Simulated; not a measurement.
# Li4Al4B4, a composed functional: a self-consistent calculation at fixed positions

Program: an electronic-structure code (development build), plane waves with its own PAW datasets. The cell is a known structure type with other elements put in, then strained and with its atoms displaced. It was generated, and needn't be a real material.

## Input

Lengths are in Å, energies in eV and positions fractional. Keys for the starting density, mixing and convergence are left out.

```yaml
crystal:
  lattice:
    - [-0.039437, 4.506575, 2.983917]
    - [-0.002676, -4.570306, 3.079305]
    - [5.19381, 0.01085, -3.067644]
  atoms:
    - { symbol: Li, position: [0.516027, 0.516491, 0.019952] }
    - { symbol: Li, position: [0.973866, 0.51311, 0.494278] }
    - { symbol: Li, position: [0.961753, 0.478863, 0.010955] }
    - { symbol: Li, position: [0.990766, 0.025746, 0.457116] }
    - { symbol: Al, position: [0.505073, 0.255156, 0.511803] }
    - { symbol: Al, position: [0.20678, 0.989159, 0.005876] }
    - { symbol: Al, position: [0.484202, 0.723418, 0.468127] }
    - { symbol: Al, position: [0.73333, 0.956292, 0.992629] }
    - { symbol: B, position: [0.24189, 0.329916, 0.250954] }
    - { symbol: B, position: [0.573733, 0.967402, 0.234471] }
    - { symbol: B, position: [0.825995, 0.742602, 0.762091] }
    - { symbol: B, position: [0.46608, 0.090657, 0.771283] }
kpoints:
  mp_grid: { grid: [4, 4, 4], shift: [0.5, 0.0, 0.5] }
magnetization:
  spin_polarized: false
scf:
  occupations: { method: fermi_dirac, width: 0.0626 }
  lower_state_search: "off"
hamiltonian:
  pseudopotentials: { kind: paw }
  xc: { exchange: { pbe: 0.42, slater: 0.58 }, correlation: lyp }
basis:
  ecutwfc: 420
```

## Result

- Free energy: -3465.5398 eV per cell, -288.7950 eV per atom (its zero depends on the PAW datasets)
- Energy extrapolated to zero smearing: -3465.5195 eV per cell
- Valence electrons: 36
- k-points at the start of the run: 32
- Spin: not polarised

Electrons near each atom are the smooth valence density's integral over a sphere (radii in Å: Li 1.40, Al 1.40, B 1.15). The spheres may overlap, only waves up to 11 Å⁻¹ are summed, and the values aren't ionic charges.

| Atom | Electrons |
|---|---|
| Li 1 | 3.11 |
| Li 2 | 2.92 |
| Li 3 | 2.95 |
| Li 4 | 3.07 |
| Al 5 | 2.76 |
| Al 6 | 3.15 |
| Al 7 | 2.84 |
| Al 8 | 3.10 |
| B 9 | 3.15 |
| B 10 | 3.00 |
| B 11 | 3.20 |
| B 12 | 2.78 |

Long-wave Fourier components of the smooth valence density, as its integral over the cell times exp(-iG·r), in electrons:

| h k l | d, Å | Re | Im |
|---|---|---|---|
| 0 0 1 | 5.172 | 0.87 | -1.45 |
| 0 1 -1 | 4.580 | 1.68 | 0.11 |
| 0 1 0 | 4.555 | 1.03 | -0.25 |
| 1 -1 0 | 4.538 | 1.31 | -0.40 |
| 1 0 -1 | 4.525 | 1.17 | 0.20 |
| 1 0 0 | 4.468 | -1.28 | 1.54 |
| 1 -1 -1 | 3.425 | -4.50 | 0.15 |
| 1 -1 1 | 3.397 | 4.77 | -0.65 |
| 1 1 -1 | 3.031 | -0.03 | -0.08 |
| 0 1 -2 | 2.864 | -4.75 | -1.23 |
| 1 0 -2 | 2.859 | 4.47 | -0.41 |
| 0 1 1 | 2.845 | -3.96 | 0.68 |
| 1 0 1 | 2.816 | -4.71 | 0.64 |
| 1 -2 0 | 2.640 | 1.46 | 0.23 |

This state isn't known to be the ground state.
